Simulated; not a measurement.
# Bi2Fe2O6, a composed functional: a self-consistent calculation at fixed positions

Program: an electronic-structure code (development build), plane waves with its own PAW datasets. The cell matches entry 2102916 of the Crystallography Open Database, at 1.006 times its volume per atom.

## Input

Lengths are in Å, energies in eV and positions fractional. Keys for the starting density, mixing and convergence are left out.

```yaml
crystal:
  lattice:
    - [2.80826686, 1.62135652, 4.66183844]
    - [-2.80826686, 1.62135652, 4.66183844]
    - [0.0, -3.24270302, 4.66183844]
  atoms:
    - { symbol: Bi, position: [0.0, 0.0, 0.0] }
    - { symbol: Bi, position: [0.5, 0.5, 0.5] }
    - { symbol: Fe, position: [0.22182, 0.22182, 0.22182] }
    - { symbol: Fe, position: [0.72182, 0.72182, 0.72182] }
    - { symbol: O, position: [0.40214, 0.52234, 0.93644] }
    - { symbol: O, position: [0.93644, 0.40214, 0.52234] }
    - { symbol: O, position: [0.52234, 0.93644, 0.40214] }
    - { symbol: O, position: [0.43644, 0.02234, 0.90214] }
    - { symbol: O, position: [0.02234, 0.90214, 0.43644] }
    - { symbol: O, position: [0.90214, 0.43644, 0.02234] }
kpoints:
  mp_grid: { grid: [4, 4, 4], shift: [0.0, 0.0, 0.0] }
magnetization:
  spin_polarized: false
scf:
  occupations: { method: fermi_dirac, width: 0.033 }
  lower_state_search: "off"
hamiltonian:
  pseudopotentials: { kind: paw }
  xc: { exchange: r2scan, correlation: pbe }
basis:
  ecutwfc: 500
```

## Result

- Free energy: -37196.4861 eV per cell, -3719.6486 eV per atom (its zero depends on the PAW datasets)
- Energy extrapolated to zero smearing: -37196.4701 eV per cell
- Valence electrons: 98
- k-points at the start of the run: 13
- Spin: not polarised

Electrons near each atom are the smooth valence density's integral over a sphere (radii in Å: Bi 1.40, Fe 1.40, O 0.95). The spheres may overlap, only waves up to 11 Å⁻¹ are summed, and the values aren't ionic charges.

| Atom | Electrons |
|---|---|
| Bi 1 | 12.53 |
| Bi 2 | 12.53 |
| Fe 3 | 15.96 |
| Fe 4 | 15.96 |
| O 5 | 5.67 |
| O 6 | 5.67 |
| O 7 | 5.67 |
| O 8 | 5.67 |
| O 9 | 5.67 |
| O 10 | 5.67 |

Long-wave Fourier components of the smooth valence density, as its integral over the cell times exp(-iG·r), in electrons:

| h k l | d, Å | Re | Im |
|---|---|---|---|
| 1 1 0 | 3.993 | -10.5 | -15.5 |
| 0 1 1 | 3.993 | -10.5 | -15.5 |
| 1 0 1 | 3.993 | -10.5 | -15.5 |
| 1 1 2 | 2.839 | 26.8 | 8.17 |
| 1 2 1 | 2.839 | 26.8 | 8.17 |
| 2 1 1 | 2.839 | 26.8 | 8.17 |
| 0 1 -1 | 2.808 | 26.8 | 0.00 |
| 1 0 -1 | 2.808 | 26.8 | 0.00 |
| 1 -1 0 | 2.808 | 26.8 | 0.00 |
| 1 2 0 | 2.405 | -8.22 | 6.81 |
| 0 2 1 | 2.405 | 8.22 | -6.81 |
| 1 0 2 | 2.405 | 8.22 | -6.81 |
| 2 1 0 | 2.405 | 8.22 | -6.81 |
| 0 1 2 | 2.405 | -8.22 | 6.81 |

This state isn't known to be the ground state.
